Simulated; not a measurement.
# MoB2, r2SCAN: a self-consistent calculation at fixed positions

Program: an electronic-structure code (development build), plane waves with its own PAW datasets. The cell matches entry 1510763 of the Crystallography Open Database, at 1.014 times its volume per atom.

## Input

Lengths are in Å, energies in eV and positions fractional. Keys for the starting density, mixing and convergence are left out.

```yaml
crystal:
  lattice:
    - [1.526555, 2.644069, 0.0]
    - [-1.526555, 2.644069, 0.0]
    - [0.0, 0.0, 3.069184]
  atoms:
    - { symbol: Mo, position: [0.0, 0.0, 0.0] }
    - { symbol: B, position: [0.3333, 0.3334, 0.5] }
    - { symbol: B, position: [0.6666, 0.6667, 0.5] }
kpoints:
  mp_grid: { grid: [7, 7, 6], shift: [0.0, 0.0, 0.0] }
magnetization:
  spin_polarized: false
scf:
  occupations: { method: cold, width: 0.0511 }
  lower_state_search: "off"
hamiltonian:
  pseudopotentials: { kind: paw }
  xc: r2scan
basis:
  ecutwfc: 500
```

## Result

- Free energy: -5281.3984 eV per cell, -1760.4661 eV per atom (its zero depends on the PAW datasets)
- Energy extrapolated to zero smearing: -5281.3992 eV per cell
- Valence electrons: 20
- k-points at the start of the run: 64
- Spin: not polarised

Electrons near each atom are the smooth valence density's integral over a sphere (radii in Å: Mo 1.40, B 1.15). The spheres may overlap, only waves up to 11 Å⁻¹ are summed, and the values aren't ionic charges.

| Atom | Electrons |
|---|---|
| Mo 1 | 13.28 |
| B 2 | 3.61 |
| B 3 | 3.61 |

Long-wave Fourier components of the smooth valence density, as its integral over the cell times exp(-iG·r), in electrons:

| h k l | d, Å | Re | Im |
|---|---|---|---|
| 0 0 1 | 3.069 | 5.02 | 0.00 |
| 0 1 0 | 2.644 | 5.53 | 0.00 |
| 1 0 0 | 2.644 | 5.53 | 0.00 |
| 1 1 0 | 2.644 | 5.54 | 0.00 |
| 0 1 1 | 2.003 | 4.89 | 0.00 |
| 0 1 -1 | 2.003 | 4.89 | 0.00 |
| 1 0 1 | 2.003 | 4.89 | 0.00 |
| 1 0 -1 | 2.003 | 4.89 | 0.00 |
| 1 1 1 | 2.003 | 4.88 | 0.00 |
| 1 1 -1 | 2.003 | 4.88 | 0.00 |
| 0 0 2 | 1.535 | 2.50 | 0.00 |
| 1 -1 0 | 1.527 | 2.39 | 0.00 |
| 1 2 0 | 1.527 | 2.39 | 0.00 |
| 2 1 0 | 1.527 | 2.39 | 0.00 |

This state isn't known to be the ground state.
